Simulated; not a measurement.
# Sb2Rb6, r2SCAN: a self-consistent calculation at fixed positions

Program: an electronic-structure code (development build), plane waves with its own PAW datasets. The cell is a known structure type with other elements put in, at an estimated volume. It was generated, and needn't be a real material.

## Input

Lengths are in Å, energies in eV and positions fractional. Keys for the starting density, mixing and convergence are left out.

```yaml
crystal:
  lattice:
    - [3.135392, 5.430656, 0.0]
    - [-3.135392, 5.430656, 0.0]
    - [0.0, 0.0, 11.129212]
  atoms:
    - { symbol: Sb, position: [0.3333, 0.3334, 0.25] }
    - { symbol: Sb, position: [0.6666, 0.6667, 0.75] }
    - { symbol: Rb, position: [0.0, 0.0, 0.25] }
    - { symbol: Rb, position: [0.0, 0.0, 0.75] }
    - { symbol: Rb, position: [0.3333, 0.3334, 0.583] }
    - { symbol: Rb, position: [0.6666, 0.6667, 0.083] }
    - { symbol: Rb, position: [0.3333, 0.3334, 0.917] }
    - { symbol: Rb, position: [0.6667, 0.6667, 0.417] }
kpoints:
  mp_grid: { grid: [4, 4, 2], shift: [0.0, 0.0, 0.5] }
magnetization:
  spin_polarized: false
scf:
  occupations: { method: fermi_dirac }
  lower_state_search: "off"
hamiltonian:
  pseudopotentials: { kind: paw }
  xc: r2scan
basis:
  ecutwfc: 500
```

## Result

- Free energy: -32670.3035 eV per cell, -4083.7879 eV per atom (its zero depends on the PAW datasets)
- Energy extrapolated to zero smearing: -32670.3004 eV per cell
- Valence electrons: 84
- k-points at the start of the run: 16
- Spin: not polarised

Electrons near each atom are the smooth valence density's integral over a sphere (radii in Å: Sb 1.40, Rb 1.40). The spheres may overlap, only waves up to 11 Å⁻¹ are summed, and the values aren't ionic charges.

| Atom | Electrons |
|---|---|
| Sb 1 | 13.09 |
| Sb 2 | 13.09 |
| Rb 3 | 7.48 |
| Rb 4 | 7.48 |
| Rb 5 | 7.46 |
| Rb 6 | 7.46 |
| Rb 7 | 7.46 |
| Rb 8 | 7.46 |

Long-wave Fourier components of the smooth valence density, as its integral over the cell times exp(-iG·r), in electrons:

| h k l | d, Å | Re | Im |
|---|---|---|---|
| 0 0 2 | 5.565 | -26.1 | 0.00 |
| 0 1 0 | 5.431 | -13.0 | 0.01 |
| 1 0 0 | 5.431 | -13.0 | -0.01 |
| 1 1 0 | 5.431 | -13.0 | 0.00 |
| 0 1 1 | 4.881 | -10.3 | 0.00 |
| 0 1 -1 | 4.881 | 10.3 | 0.00 |
| 1 0 1 | 4.881 | -10.3 | -0.01 |
| 1 0 -1 | 4.881 | 10.3 | 0.00 |
| 1 1 1 | 4.881 | 10.3 | 0.00 |
| 1 1 -1 | 4.881 | -10.3 | 0.00 |
| 0 1 2 | 3.886 | -5.68 | 0.00 |
| 0 1 -2 | 3.886 | -5.68 | 0.00 |
| 1 0 2 | 3.886 | -5.68 | 0.01 |
| 1 0 -2 | 3.886 | -5.68 | 0.00 |

This state isn't known to be the ground state.
